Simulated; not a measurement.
# WFeBa2O6, PBE: a self-consistent calculation at fixed positions

Program: an electronic-structure code (development build), plane waves with its own PAW datasets. The cell is strained, with displaced atoms. It was generated, and needn't be a real material.

## Input

Lengths are in Å, energies in eV and positions fractional. Keys for the starting density, mixing and convergence are left out.

```yaml
crystal:
  lattice:
    - [-2.852193, 2.868114, 4.009845]
    - [2.86805, -2.846192, 4.005549]
    - [2.849257, 2.843256, -3.994318]
  atoms:
    - { symbol: W, position: [0.030466, 0.040967, 0.032503] }
    - { symbol: Fe, position: [0.474989, 0.47122, 0.992879] }
    - { symbol: Ba, position: [0.765524, 0.258698, 0.521861] }
    - { symbol: Ba, position: [0.247201, 0.765397, 0.495803] }
    - { symbol: O, position: [0.244068, 0.246444, 0.482464] }
    - { symbol: O, position: [0.235553, 0.775017, 0.008085] }
    - { symbol: O, position: [0.77955, 0.797544, 0.549979] }
    - { symbol: O, position: [0.768105, 0.231654, 0.985728] }
    - { symbol: O, position: [0.248527, 0.245494, 0.02153] }
    - { symbol: O, position: [0.775418, 0.780077, 0.037582] }
kpoints:
  mp_grid: { grid: [4, 4, 5], shift: [0.5, 0.0, 0.0] }
magnetization:
  spin_polarized: false
scf:
  occupations: { method: fermi_dirac, width: 0.0751 }
  lower_state_search: "off"
hamiltonian:
  pseudopotentials: { kind: paw }
  xc: pbe
basis:
  ecutwfc: 420
```

## Result

- Free energy: -30175.1473 eV per cell, -3017.5147 eV per atom (its zero depends on the PAW datasets)
- Energy extrapolated to zero smearing: -30175.1357 eV per cell
- Valence electrons: 86
- k-points at the start of the run: 40
- Spin: not polarised

Electrons near each atom are the smooth valence density's integral over a sphere (radii in Å: W 1.40, Fe 1.40, Ba 1.40, O 0.95). The spheres may overlap, only waves up to 11 Å⁻¹ are summed, and the values aren't ionic charges.

| Atom | Electrons |
|---|---|
| W 1 | 14.14 |
| Fe 2 | 15.61 |
| Ba 3 | 7.43 |
| Ba 4 | 7.43 |
| O 5 | 5.81 |
| O 6 | 5.73 |
| O 7 | 5.71 |
| O 8 | 5.78 |
| O 9 | 5.92 |
| O 10 | 5.65 |

Long-wave Fourier components of the smooth valence density, as its integral over the cell times exp(-iG·r), in electrons:

| h k l | d, Å | Re | Im |
|---|---|---|---|
| 1 0 0 | 4.663 | 0.49 | -4.09 |
| 0 1 0 | 4.663 | 1.10 | -5.19 |
| 1 0 -1 | 4.646 | 0.24 | -1.33 |
| 0 1 -1 | 4.639 | -2.70 | -2.24 |
| 1 -1 0 | 4.043 | 22.3 | 0.55 |
| 0 0 1 | 4.038 | 21.9 | -1.38 |
| 1 1 -1 | 4.008 | 21.2 | 0.15 |
| 1 -1 -1 | 2.859 | 15.7 | 1.95 |
| 1 -1 1 | 2.856 | 15.3 | -2.31 |
| 1 1 0 | 2.854 | 14.7 | 2.84 |
| 2 0 -1 | 2.848 | 15.1 | 1.23 |
| 0 2 -1 | 2.845 | 14.4 | -0.40 |
| 1 1 -2 | 2.835 | 15.0 | 0.01 |
| 0 1 1 | 2.439 | -4.53 | -4.47 |

This state isn't known to be the ground state.
